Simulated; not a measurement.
# S8ScFeCr4, a composed functional: a self-consistent calculation at fixed positions

Program: an electronic-structure code (development build), plane waves with its own PAW datasets. The cell is a known structure type with other elements put in, at an estimated volume. It was generated, and needn't be a real material.

## Input

Lengths are in Å, energies in eV and positions fractional. Keys for the starting density, mixing and convergence are left out.

```yaml
crystal:
  lattice:
    - [0.0, 4.933758, 4.933758]
    - [4.933758, 0.0, 4.933758]
    - [4.933758, 4.933758, 0.0]
  atoms:
    - { symbol: S, position: [0.6148, 0.6148, 0.6148] }
    - { symbol: S, position: [0.1556, 0.6148, 0.6148] }
    - { symbol: S, position: [0.6148, 0.6148, 0.1556] }
    - { symbol: S, position: [0.6148, 0.1556, 0.6148] }
    - { symbol: S, position: [0.1317, 0.1317, 0.1317] }
    - { symbol: S, position: [0.6049, 0.1317, 0.1317] }
    - { symbol: S, position: [0.1317, 0.1317, 0.6049] }
    - { symbol: S, position: [0.1317, 0.6049, 0.1317] }
    - { symbol: Sc, position: [0.75, 0.75, 0.75] }
    - { symbol: Fe, position: [0.0, 0.0, 0.0] }
    - { symbol: Cr, position: [0.3749, 0.3749, 0.3749] }
    - { symbol: Cr, position: [0.8753, 0.3749, 0.3749] }
    - { symbol: Cr, position: [0.3749, 0.3749, 0.8753] }
    - { symbol: Cr, position: [0.3749, 0.8753, 0.3749] }
kpoints:
  mp_grid: { grid: [3, 3, 3], shift: [0.0, 0.0, 0.0] }
magnetization:
  spin_polarized: false
scf:
  occupations: { method: fermi_dirac }
  lower_state_search: "off"
hamiltonian:
  pseudopotentials: { kind: paw }
  xc: { exchange: r2scan, correlation: pbe }
basis:
  ecutwfc: 500
```

## Result

- Free energy: -27409.3643 eV per cell, -1957.8117 eV per atom (its zero depends on the PAW datasets)
- Energy extrapolated to zero smearing: -27409.0466 eV per cell
- Valence electrons: 131
- k-points at the start of the run: 4
- Spin: not polarised

Electrons near each atom are the smooth valence density's integral over a sphere (radii in Å: S 1.32, Sc 1.40, Fe 1.40, Cr 1.40). The spheres may overlap, only waves up to 11 Å⁻¹ are summed, and the values aren't ionic charges.

| Atom | Electrons |
|---|---|
| S 1 | 5.64 |
| S 2 | 5.64 |
| S 3 | 5.64 |
| S 4 | 5.64 |
| S 5 | 5.52 |
| S 6 | 5.52 |
| S 7 | 5.52 |
| S 8 | 5.52 |
| Sc 9 | 10.00 |
| Fe 10 | 15.83 |
| Cr 11 | 13.49 |
| Cr 12 | 13.49 |
| Cr 13 | 13.49 |
| Cr 14 | 13.49 |

Long-wave Fourier components of the smooth valence density, as its integral over the cell times exp(-iG·r), in electrons:

| h k l | d, Å | Re | Im |
|---|---|---|---|
| 0 0 1 | 5.697 | -5.15 | -10.5 |
| 0 1 0 | 5.697 | -5.15 | -10.5 |
| 1 0 0 | 5.697 | -5.15 | -10.5 |
| 1 1 1 | 5.697 | -5.15 | 10.5 |
| 0 1 1 | 4.934 | 6.06 | 0.00 |
| 1 0 1 | 4.934 | 6.06 | 0.00 |
| 1 1 0 | 4.934 | 6.06 | 0.00 |
| 0 1 -1 | 3.489 | 19.6 | 0.00 |
| 1 0 -1 | 3.489 | 19.6 | 0.00 |
| 1 1 2 | 3.489 | 19.6 | 0.00 |
| 1 2 1 | 3.489 | 19.6 | 0.00 |
| 1 -1 0 | 3.489 | 19.6 | 0.00 |
| 2 1 1 | 3.489 | 19.6 | 0.00 |
| 0 1 2 | 2.975 | 24.1 | -19.1 |

This state isn't known to be the ground state.
